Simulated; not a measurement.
# Ga4Ce2Li2, PBE: a self-consistent calculation at fixed positions

Program: an electronic-structure code (development build), plane waves with its own PAW datasets. The cell is a known structure type with other elements put in, then strained and with its atoms displaced. It was generated, and needn't be a real material.

## Input

Lengths are in Å, energies in eV and positions fractional. Keys for the starting density, mixing and convergence are left out.

```yaml
crystal:
  lattice:
    - [4.111847, 0.009491, -0.001529]
    - [2.036633, -8.336069, 0.015571]
    - [0.001556, 0.00818, -4.177194]
  atoms:
    - { symbol: Ga, position: [0.442666, 0.094449, 0.767603] }
    - { symbol: Ga, position: [0.555184, 0.911609, 0.257473] }
    - { symbol: Ce, position: [0.075038, 0.794784, 0.769385] }
    - { symbol: Ce, position: [0.885936, 0.197778, 0.246759] }
    - { symbol: Ga, position: [0.754375, 0.488752, 0.750297] }
    - { symbol: Ga, position: [0.247815, 0.496216, 0.242101] }
    - { symbol: Li, position: [0.335098, 0.363034, 0.738968] }
    - { symbol: Li, position: [0.691564, 0.640865, 0.236478] }
kpoints:
  mp_grid: { grid: [5, 2, 4], shift: [0.5, 0.5, 0.5] }
magnetization:
  spin_polarized: false
scf:
  occupations: { method: fermi_dirac }
  lower_state_search: "off"
hamiltonian:
  pseudopotentials: { kind: paw }
  xc: pbe
basis:
  ecutwfc: 420
```

## Result

- Free energy: -28695.0573 eV per cell, -3586.8822 eV per atom (its zero depends on the PAW datasets)
- Energy extrapolated to zero smearing: -28694.8731 eV per cell
- Valence electrons: 82
- k-points at the start of the run: 20
- Spin: not polarised

Electrons near each atom are the smooth valence density's integral over a sphere (radii in Å: Ga 1.40, Ce 1.40, Li 1.40). The spheres may overlap, only waves up to 11 Å⁻¹ are summed, and the values aren't ionic charges.

| Atom | Electrons |
|---|---|
| Ga 1 | 12.25 |
| Ga 2 | 12.26 |
| Ce 3 | 9.36 |
| Ce 4 | 9.41 |
| Ga 5 | 12.12 |
| Ga 6 | 12.11 |
| Li 7 | 3.57 |
| Li 8 | 3.45 |

Long-wave Fourier components of the smooth valence density, as its integral over the cell times exp(-iG·r), in electrons:

| h k l | d, Å | Re | Im |
|---|---|---|---|
| 0 1 0 | 8.341 | -1.20 | -1.37 |
| 0 0 1 | 4.177 | 2.27 | -0.09 |
| 0 2 0 | 4.170 | 17.3 | 1.14 |
| 1 0 0 | 3.997 | -9.97 | 1.43 |
| 1 1 0 | 3.988 | -11.7 | 2.00 |
| 0 1 -1 | 3.741 | -2.76 | 0.56 |
| 0 1 1 | 3.729 | 3.26 | -0.61 |
| 1 -1 0 | 3.313 | -11.4 | -0.82 |
| 1 2 0 | 3.299 | -13.7 | -0.69 |
| 0 2 -1 | 2.957 | -6.79 | -0.53 |
| 0 2 1 | 2.946 | 7.00 | -2.18 |
| 1 0 1 | 2.890 | -3.69 | -0.36 |
| 1 0 -1 | 2.885 | 3.69 | -1.30 |
| 1 1 -1 | 2.885 | -5.62 | 0.45 |

This state isn't known to be the ground state.
